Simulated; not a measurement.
# P11Ag3, PBE: a self-consistent calculation at fixed positions

Program: an electronic-structure code (development build), plane waves with its own PAW datasets. The cell is a slab in vacuum. It was generated, and needn't be a real material.

## Input

Lengths are in Å, energies in eV and positions fractional. Keys for the starting density, mixing and convergence are left out.

```yaml
crystal:
  lattice:
    - [7.386005, 0.0, 0.0]
    - [2.683412, 5.918725, 0.0]
    - [0.0, 0.0, 22.01526716]
  atoms:
    - { symbol: P, position: [0.578019, 0.798478, 0.6139043] }
    - { symbol: P, position: [0.848699, 0.655484, 0.47284138] }
    - { symbol: P, position: [0.168364, 0.433812, 0.51834639] }
    - { symbol: P, position: [0.418585, 0.345603, 0.3860957] }
    - { symbol: Ag, position: [0.066674, 0.267297, 0.60890081] }
    - { symbol: P, position: [0.318801, 0.154678, 0.46644567] }
    - { symbol: P, position: [0.516161, 0.491542, 0.59579063] }
    - { symbol: P, position: [0.785239, 0.347335, 0.46024908] }
    - { symbol: Ag, position: [0.636296, 0.968606, 0.53378378] }
    - { symbol: Ag, position: [0.075847, 0.039535, 0.40578679] }
    - { symbol: P, position: [0.332775, 0.660569, 0.51767527] }
    - { symbol: P, position: [0.530997, 0.554571, 0.43918215] }
    - { symbol: P, position: [0.741798, 0.271947, 0.55095428] }
    - { symbol: P, position: [0.964417, 0.782935, 0.38753873] }
kpoints:
  mp_grid: { grid: [3, 3, 1], shift: [0.0, 0.0, 0.0] }
magnetization:
  spin_polarized: false
scf:
  occupations: { method: gaussian, width: 0.0315 }
  lower_state_search: "off"
hamiltonian:
  pseudopotentials: { kind: paw }
  xc: pbe
efield:
  axis: 3
  dipole_correction: true
basis:
  ecutwfc: 420
```

## Result

- Free energy: -31076.2977 eV per cell, -2219.7355 eV per atom (its zero depends on the PAW datasets)
- Energy extrapolated to zero smearing: -31076.2938 eV per cell
- Valence electrons: 112
- k-points at the start of the run: 5
- Spin: not polarised

Electrons near each atom are the smooth valence density's integral over a sphere (radii in Å: P 1.39, Ag 1.40). The spheres may overlap, only waves up to 11 Å⁻¹ are summed, and the values aren't ionic charges.

| Atom | Electrons |
|---|---|
| P 1 | 4.48 |
| P 2 | 4.63 |
| P 3 | 4.87 |
| P 4 | 4.27 |
| Ag 5 | 17.88 |
| P 6 | 4.70 |
| P 7 | 5.05 |
| P 8 | 5.36 |
| Ag 9 | 18.36 |
| Ag 10 | 18.21 |
| P 11 | 4.76 |
| P 12 | 5.32 |
| P 13 | 5.15 |
| P 14 | 4.42 |

Long-wave Fourier components of the smooth valence density, as its integral over the cell times exp(-iG·r), in electrons:

| h k l | d, Å | Re | Im |
|---|---|---|---|
| 0 0 1 | 22.015 | -97.1 | 2.69 |
| 0 0 2 | 11.008 | 59.6 | -4.30 |
| 0 0 3 | 7.338 | -16.7 | 4.46 |
| 1 0 0 | 6.727 | 9.90 | 0.76 |
| 1 0 1 | 6.433 | -10.2 | -7.37 |
| 1 0 -1 | 6.433 | -1.52 | 1.95 |
| 0 1 0 | 5.919 | 15.3 | -17.3 |
| 1 1 0 | 5.783 | -5.14 | -13.7 |
| 1 0 2 | 5.740 | 3.30 | 16.0 |
| 1 0 -2 | 5.740 | -12.1 | -0.97 |
| 0 1 1 | 5.716 | -7.51 | 7.48 |
| 0 1 -1 | 5.716 | -19.9 | 19.9 |
| 1 1 1 | 5.593 | 11.3 | -4.35 |
| 1 1 -1 | 5.593 | -0.37 | 23.6 |

This state isn't known to be the ground state.
